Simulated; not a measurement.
# Au2Ag2Te8, r2SCAN: a self-consistent calculation at fixed positions

Program: an electronic-structure code (development build), plane waves with its own PAW datasets. The cell matches entry 9000026 of the Crystallography Open Database, at 0.989 times its volume per atom.

## Input

Lengths are in Å, energies in eV and positions fractional. Keys for the starting density, mixing and convergence are left out.

```yaml
crystal:
  lattice:
    - [8.90649201, 0.0, 0.0]
    - [0.0, 4.46320852, 0.0]
    - [-11.96887073, 0.0, 8.24752119]
  atoms:
    - { symbol: Au, position: [0.0, 0.0, 0.0] }
    - { symbol: Au, position: [0.0, 0.0, 0.5] }
    - { symbol: Ag, position: [0.0, 0.433, 0.25] }
    - { symbol: Ag, position: [0.0, 0.567, 0.75] }
    - { symbol: Te, position: [0.298, 0.031, 0.999] }
    - { symbol: Te, position: [0.702, 0.031, 0.501] }
    - { symbol: Te, position: [0.702, 0.969, 0.001] }
    - { symbol: Te, position: [0.298, 0.969, 0.499] }
    - { symbol: Te, position: [0.277, 0.425, 0.235] }
    - { symbol: Te, position: [0.723, 0.425, 0.265] }
    - { symbol: Te, position: [0.723, 0.575, 0.765] }
    - { symbol: Te, position: [0.277, 0.575, 0.735] }
kpoints:
  mp_grid: { grid: [4, 4, 3], shift: [0.5, 0.5, 0.0] }
magnetization:
  spin_polarized: false
scf:
  occupations: { method: fermi_dirac }
  lower_state_search: "off"
hamiltonian:
  pseudopotentials: { kind: paw }
  xc: r2scan
basis:
  ecutwfc: 500
```

## Result

- Free energy: -97494.0489 eV per cell, -8124.5041 eV per atom (its zero depends on the PAW datasets)
- Energy extrapolated to zero smearing: -97494.0035 eV per cell
- Valence electrons: 204
- k-points at the start of the run: 12
- Spin: not polarised

Electrons near each atom are the smooth valence density's integral over a sphere (radii in Å: Au 1.40, Ag 1.40, Te 1.40). The spheres may overlap, only waves up to 11 Å⁻¹ are summed, and the values aren't ionic charges.

| Atom | Electrons |
|---|---|
| Au 1 | 17.92 |
| Au 2 | 17.92 |
| Ag 3 | 18.13 |
| Ag 4 | 18.13 |
| Te 5 | 14.06 |
| Te 6 | 14.06 |
| Te 7 | 14.06 |
| Te 8 | 14.06 |
| Te 9 | 14.07 |
| Te 10 | 14.07 |
| Te 11 | 14.07 |
| Te 12 | 14.07 |

Long-wave Fourier components of the smooth valence density, as its integral over the cell times exp(-iG·r), in electrons:

| h k l | d, Å | Re | Im |
|---|---|---|---|
| 1 0 -2 | 7.267 | 1.94 | 0.00 |
| 1 0 0 | 5.054 | 40.0 | 0.00 |
| 0 1 0 | 4.463 | 6.09 | 0.00 |
| 2 0 -2 | 4.175 | 0.92 | 0.00 |
| 0 0 2 | 4.124 | -0.40 | 0.00 |
| 1 1 -1 | 3.936 | -1.64 | 0.00 |
| 1 -1 -1 | 3.936 | 1.64 | 0.00 |
| 0 1 1 | 3.925 | -32.4 | 0.00 |
| 0 1 -1 | 3.925 | 32.4 | 0.00 |
| 1 1 -2 | 3.803 | 26.9 | 0.00 |
| 1 -1 -2 | 3.803 | 26.9 | 0.00 |
| 2 0 -4 | 3.634 | -12.1 | 0.00 |
| 1 1 0 | 3.345 | -4.97 | 0.00 |
| 1 -1 0 | 3.345 | -4.97 | 0.00 |

This state isn't known to be the ground state.
